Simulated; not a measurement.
# Cs2Gd2S4, PBE +U: a self-consistent calculation at fixed positions

Program: an electronic-structure code (development build), plane waves with its own PAW datasets. The cell matches entry 4004081 of the Crystallography Open Database, at 0.968 times its volume per atom.

## Input

Lengths are in Å, energies in eV and positions fractional. Keys for the starting density, mixing and convergence are left out.

```yaml
crystal:
  lattice:
    - [0.0, 2.35144125, 15.85433359]
    - [4.07283221, 0.0, 0.0]
    - [0.0, -2.35145115, 7.92716679]
  atoms:
    - { symbol: Cs, position: [0.0, 0.0, 0.0] }
    - { symbol: Cs, position: [0.5, 0.5, 0.0] }
    - { symbol: Gd, position: [0.0, 0.5, 0.5] }
    - { symbol: Gd, position: [0.5, 0.0, 0.5] }
    - { symbol: S, position: [0.2336, 0.0, 0.2336] }
    - { symbol: S, position: [0.7336, 0.5, 0.2336] }
    - { symbol: S, position: [0.2664, 0.5, 0.7664] }
    - { symbol: S, position: [0.7664, 0.0, 0.7664] }
kpoints:
  mp_grid: { grid: [3, 5, 5], shift: [0.5, 0.5, 0.0] }
magnetization:
  spin_polarized: true
scf:
  occupations: { method: fermi_dirac }
hamiltonian:
  pseudopotentials: { kind: paw }
  xc: pbe
  hubbard:
    projectors: all-electron-ortho-atomic
    sites: [{ species: Gd, l: f, u_eff: 5.39 }]
basis:
  ecutwfc: 420
```

## Result

- Free energy: -33628.2737 eV per cell, -4203.5342 eV per atom (its zero depends on the PAW datasets)
- Energy extrapolated to zero smearing: -33628.2737 eV per cell
- Valence electrons: 78
- k-points at the start of the run: 38 (the crystal's symmetry wasn't imposed)
- Spin: collinear
- Total spin moment of the cell: about 0.0 μB

Electrons near each atom are the smooth valence density's integral over a sphere (radii in Å: Cs 1.40, Gd 1.40, S 1.32). The spheres may overlap, only waves up to 11 Å⁻¹ are summed, and the values aren't ionic charges. The spin moments are the program's own, from other spheres that don't overlap.

| Atom | Electrons | Spin moment, μB |
|---|---|---|
| Cs 1 | 6.73 | 0.00 |
| Cs 2 | 6.73 | 0.00 |
| Gd 3 | 15.58 | -6.99 |
| Gd 4 | 15.58 | 6.99 |
| S 5 | 5.37 | 0.01 |
| S 6 | 5.37 | -0.01 |
| S 7 | 5.37 | -0.01 |
| S 8 | 5.37 | 0.01 |

Long-wave Fourier components of the smooth valence density, as its integral over the cell times exp(-iG·r), in electrons:

| h k l | d, Å | Re | Im |
|---|---|---|---|
| 2 0 1 | 7.927 | -24.2 | 0.00 |
| 4 0 2 | 3.964 | 21.6 | 0.00 |
| 1 1 0 | 3.489 | -13.9 | 0.00 |
| 1 -1 0 | 3.489 | -13.9 | 0.00 |
| 0 0 1 | 3.489 | -13.9 | 0.00 |
| 1 1 1 | 3.381 | 17.5 | 0.00 |
| 1 -1 1 | 3.381 | 17.5 | 0.00 |
| 2 0 0 | 3.381 | 17.5 | 0.00 |
| 3 1 1 | 3.034 | 37.2 | 0.00 |
| 3 -1 1 | 3.034 | 37.2 | 0.00 |
| 2 0 2 | 3.034 | 37.2 | 0.00 |
| 3 1 2 | 2.833 | -9.66 | 0.00 |
| 3 -1 2 | 2.833 | -9.66 | 0.00 |
| 4 0 1 | 2.833 | -9.66 | 0.00 |

This state isn't known to be the ground state.
